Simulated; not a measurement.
# Ba2WO6Mn, PBE +U: a self-consistent calculation at fixed positions

Program: an electronic-structure code (development build), plane waves with its own PAW datasets. The cell is a known structure type with other elements put in, then strained and with its atoms displaced. It was generated, and needn't be a real material.

## Input

Lengths are in Å, energies in eV and positions fractional. Keys for the starting density, mixing and convergence are left out.

```yaml
crystal:
  lattice:
    - [0.136859, 4.019676, 3.904937]
    - [4.100656, 0.158686, 3.883109]
    - [4.18344, 4.080632, 0.075902]
  atoms:
    - { symbol: Ba, position: [0.242378, 0.23205, 0.275486] }
    - { symbol: Ba, position: [0.737922, 0.775137, 0.727673] }
    - { symbol: W, position: [0.972463, 0.018931, 0.024216], spin: 1.0 }
    - { symbol: O, position: [0.753283, 0.26055, 0.227159] }
    - { symbol: O, position: [0.226113, 0.771349, 0.210566] }
    - { symbol: O, position: [0.224258, 0.770584, 0.775216] }
    - { symbol: O, position: [0.753356, 0.255939, 0.753393] }
    - { symbol: O, position: [0.25598, 0.232062, 0.744906] }
    - { symbol: O, position: [0.766556, 0.776171, 0.220571] }
    - { symbol: Mn, position: [0.495161, 0.492357, 0.525214], spin: -4.5 }
kpoints:
  mp_grid: { grid: [4, 4, 4], shift: [0.5, 0.5, 0.0] }
magnetization:
  spin_polarized: true
scf:
  occupations: { method: fermi_dirac }
hamiltonian:
  pseudopotentials: { kind: paw }
  xc: pbe
  hubbard:
    sites: [{ species: Mn, l: d, u_eff: 5.52 }]
    projectors: all-electron-ortho-atomic
basis:
  ecutwfc: 420
```

## Result

- Free energy: -29593.5427 eV per cell, -2959.3543 eV per atom (its zero depends on the PAW datasets)
- Energy extrapolated to zero smearing: -29593.5427 eV per cell
- Valence electrons: 85
- k-points at the start of the run: 32
- Spin: collinear
- Total spin moment of the cell: about -5.0 μB

Electrons near each atom are the smooth valence density's integral over a sphere (radii in Å: Ba 1.40, W 1.40, O 0.95, Mn 1.40). The spheres may overlap, only waves up to 11 Å⁻¹ are summed, and the values aren't ionic charges. The spin moments are the program's own, from other spheres that don't overlap.

| Atom | Electrons | Spin moment, μB |
|---|---|---|
| Ba 1 | 7.48 | 0.00 |
| Ba 2 | 7.48 | 0.00 |
| W 3 | 14.45 | -0.03 |
| O 4 | 5.85 | -0.03 |
| O 5 | 5.88 | -0.02 |
| O 6 | 5.75 | -0.04 |
| O 7 | 5.82 | -0.03 |
| O 8 | 5.83 | -0.03 |
| O 9 | 5.91 | -0.02 |
| Mn 10 | 14.65 | -3.93 |

Eigenvalues of the Hubbard occupation matrices (spin up; spin down):

- Mn 10 3d: 0.03 0.04 0.04 0.09 0.11; 0.98 0.99 0.99 0.99 0.99

Long-wave Fourier components of the smooth valence density, as the integral over the cell of the density times exp(-iG·r), in electrons:

| h k l | d, Å | Re | Im |
|---|---|---|---|
| 1 1 1 | 4.717 | 1.93 | 0.25 |
| 0 0 1 | 4.596 | -0.25 | 0.91 |
| 1 0 0 | 4.513 | -0.45 | 1.32 |
| 0 1 0 | 4.476 | 1.47 | -1.92 |
| 0 1 1 | 4.069 | 20.6 | -1.24 |
| 1 0 1 | 3.966 | 21.3 | -2.61 |
| 1 1 0 | 3.855 | 21.0 | 1.50 |
| 1 1 2 | 2.920 | 14.9 | -4.31 |
| 1 2 1 | 2.816 | 14.1 | -0.40 |
| 2 1 1 | 2.799 | 14.3 | 0.06 |
| 1 0 -1 | 2.781 | 13.6 | 4.84 |
| 1 -1 0 | 2.766 | 13.6 | -0.90 |
| 0 1 -1 | 2.731 | 13.4 | 4.18 |
| 1 2 2 | 2.488 | -2.79 | 0.25 |

This state isn't known to be the ground state.
